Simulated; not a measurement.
# Ho3Ni3Tl3, r2SCAN: a self-consistent calculation at fixed positions

Program: an electronic-structure code (development build), plane waves with its own PAW datasets. The cell is a known structure type with other elements put in, then strained and with its atoms displaced. It was generated, and needn't be a real material.

## Input

Lengths are in Å, energies in eV and positions fractional. Keys for the starting density, mixing and convergence are left out.

```yaml
crystal:
  lattice:
    - [7.525548, 0.128326, 0.169178]
    - [-3.65164, 6.66251, 0.059134]
    - [0.081491, 0.079939, 3.603891]
  atoms:
    - { symbol: Ho, position: [0.608316, 0.012929, 0.492545] }
    - { symbol: Ho, position: [0.414963, 0.401747, 0.460813] }
    - { symbol: Ho, position: [0.967263, 0.560939, 0.458544] }
    - { symbol: Ni, position: [0.298229, 0.665586, 0.064648] }
    - { symbol: Ni, position: [0.694147, 0.353082, 0.06176] }
    - { symbol: Tl, position: [0.244906, 0.000729, 0.97923] }
    - { symbol: Tl, position: [0.753356, 0.714938, 0.019775] }
    - { symbol: Tl, position: [0.002096, 0.245106, 0.927781] }
    - { symbol: Ni, position: [0.981615, 0.028688, 0.466666] }
kpoints:
  mp_grid: { grid: [3, 3, 5], shift: [0.5, 0.5, 0.0] }
magnetization:
  spin_polarized: false
scf:
  occupations: { method: fermi_dirac }
  lower_state_search: standard
hamiltonian:
  pseudopotentials: { kind: paw }
  xc: r2scan
basis:
  ecutwfc: 500
```

## Result

- Free energy: -85896.4645 eV per cell, -9544.0516 eV per atom (its zero depends on the PAW datasets)
- Energy extrapolated to zero smearing: -85895.8767 eV per cell
- Valence electrons: 156
- k-points at the start of the run: 23
- Spin: not polarised

Electrons near each atom are the smooth valence density's integral over a sphere (radii in Å: Ho 1.40, Ni 1.38, Tl 1.40). The spheres may overlap, only waves up to 11 Å⁻¹ are summed, and the values aren't ionic charges.

| Atom | Electrons |
|---|---|
| Ho 1 | 18.94 |
| Ho 2 | 18.98 |
| Ho 3 | 19.14 |
| Ni 4 | 17.47 |
| Ni 5 | 17.81 |
| Tl 6 | 11.45 |
| Tl 7 | 11.54 |
| Tl 8 | 11.67 |
| Ni 9 | 17.91 |

Long-wave Fourier components of the smooth valence density, as its integral over the cell times exp(-iG·r), in electrons:

| h k l | d, Å | Re | Im |
|---|---|---|---|
| 0 1 0 | 6.719 | -7.07 | -7.65 |
| 1 0 0 | 6.652 | 5.42 | 7.64 |
| 1 -1 0 | 6.472 | -5.01 | -0.84 |
| 1 1 0 | 3.904 | 15.8 | 6.74 |
| 1 -2 0 | 3.795 | 14.5 | 26.1 |
| 2 -1 0 | 3.758 | 15.8 | -7.35 |
| 0 0 1 | 3.599 | -7.87 | -19.2 |
| 0 2 0 | 3.360 | 25.2 | -6.41 |
| 2 0 0 | 3.326 | 6.71 | 6.16 |
| 1 0 1 | 3.248 | -4.16 | -2.72 |
| 2 -2 0 | 3.236 | 20.8 | 0.96 |
| 0 1 1 | 3.230 | -8.80 | 17.8 |
| 1 -1 1 | 3.169 | -15.9 | -3.84 |
| 1 -1 -1 | 3.122 | -8.09 | -10.3 |

This state isn't known to be the ground state.
